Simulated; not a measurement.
# Na4As2Ag2, a composed functional: a self-consistent calculation at fixed positions

Program: an electronic-structure code (development build), plane waves with its own PAW datasets. The cell is a crystal's, with a point defect. It was generated, and needn't be a real material.

## Input

Lengths are in Å, energies in eV and positions fractional. Keys for the starting density, mixing and convergence are left out.

```yaml
crystal:
  lattice:
    - [4.392362, 3.664713, 0.064909]
    - [4.426109, -3.705016, 0.019311]
    - [-0.053559, -0.034632, -5.71888]
  atoms:
    - { symbol: Na, position: [0.68021, 0.979976, 0.736207] }
    - { symbol: Na, position: [0.31292, 0.025437, 0.201598] }
    - { symbol: Na, position: [0.970743, 0.659651, 0.253531] }
    - { symbol: As, position: [0.015494, 0.308344, 0.795344] }
    - { symbol: Ag, position: [0.516792, 0.477021, 0.985463] }
    - { symbol: Ag, position: [0.475277, 0.496752, 0.465743] }
    - { symbol: As, position: [0.231563, 0.797021, 0.759341] }
    - { symbol: Na, position: [0.75036, 0.209709, 0.259051] }
kpoints:
  mp_grid: { grid: [3, 3, 3], shift: [0.0, 0.0, 0.5] }
magnetization:
  spin_polarized: false
scf:
  occupations: { method: fermi_dirac }
  lower_state_search: "off"
hamiltonian:
  pseudopotentials: { kind: paw }
  xc: { exchange: r2scan, correlation: pbesol }
basis:
  ecutwfc: 500
```

## Result

- Free energy: -30926.4453 eV per cell, -3865.8057 eV per atom (its zero depends on the PAW datasets)
- Energy extrapolated to zero smearing: -30926.4195 eV per cell
- Valence electrons: 104
- k-points at the start of the run: 14
- Spin: not polarised

Electrons near each atom are the smooth valence density's integral over a sphere (radii in Å: Na 1.40, As 1.40, Ag 1.40). The spheres may overlap, only waves up to 11 Å⁻¹ are summed, and the values aren't ionic charges.

| Atom | Electrons |
|---|---|
| Na 1 | 8.28 |
| Na 2 | 8.27 |
| Na 3 | 8.21 |
| As 4 | 13.78 |
| Ag 5 | 18.09 |
| Ag 6 | 18.09 |
| As 7 | 13.98 |
| Na 8 | 8.61 |

Long-wave Fourier components of the smooth valence density, as the integral over the cell of the density times exp(-iG·r), in electrons:

| h k l | d, Å | Re | Im |
|---|---|---|---|
| 0 0 1 | 5.718 | 5.95 | 8.45 |
| 0 1 0 | 5.680 | -20.9 | -3.82 |
| 1 0 0 | 5.628 | -17.1 | -6.08 |
| 1 1 0 | 4.409 | 31.7 | -2.66 |
| 1 0 -1 | 4.055 | -5.44 | -7.32 |
| 0 1 -1 | 4.035 | 3.99 | -8.40 |
| 0 1 1 | 4.024 | -3.17 | -0.55 |
| 1 0 1 | 3.969 | 9.93 | 6.75 |
| 1 -1 0 | 3.684 | 1.11 | -0.36 |
| 1 1 -1 | 3.524 | -8.56 | -9.46 |
| 1 1 1 | 3.460 | 5.75 | -5.08 |
| 1 -1 -1 | 3.115 | 20.7 | 0.46 |
| 1 -1 1 | 3.080 | -23.1 | -9.95 |
| 0 0 2 | 2.859 | -19.2 | 9.73 |

This state isn't known to be the ground state.
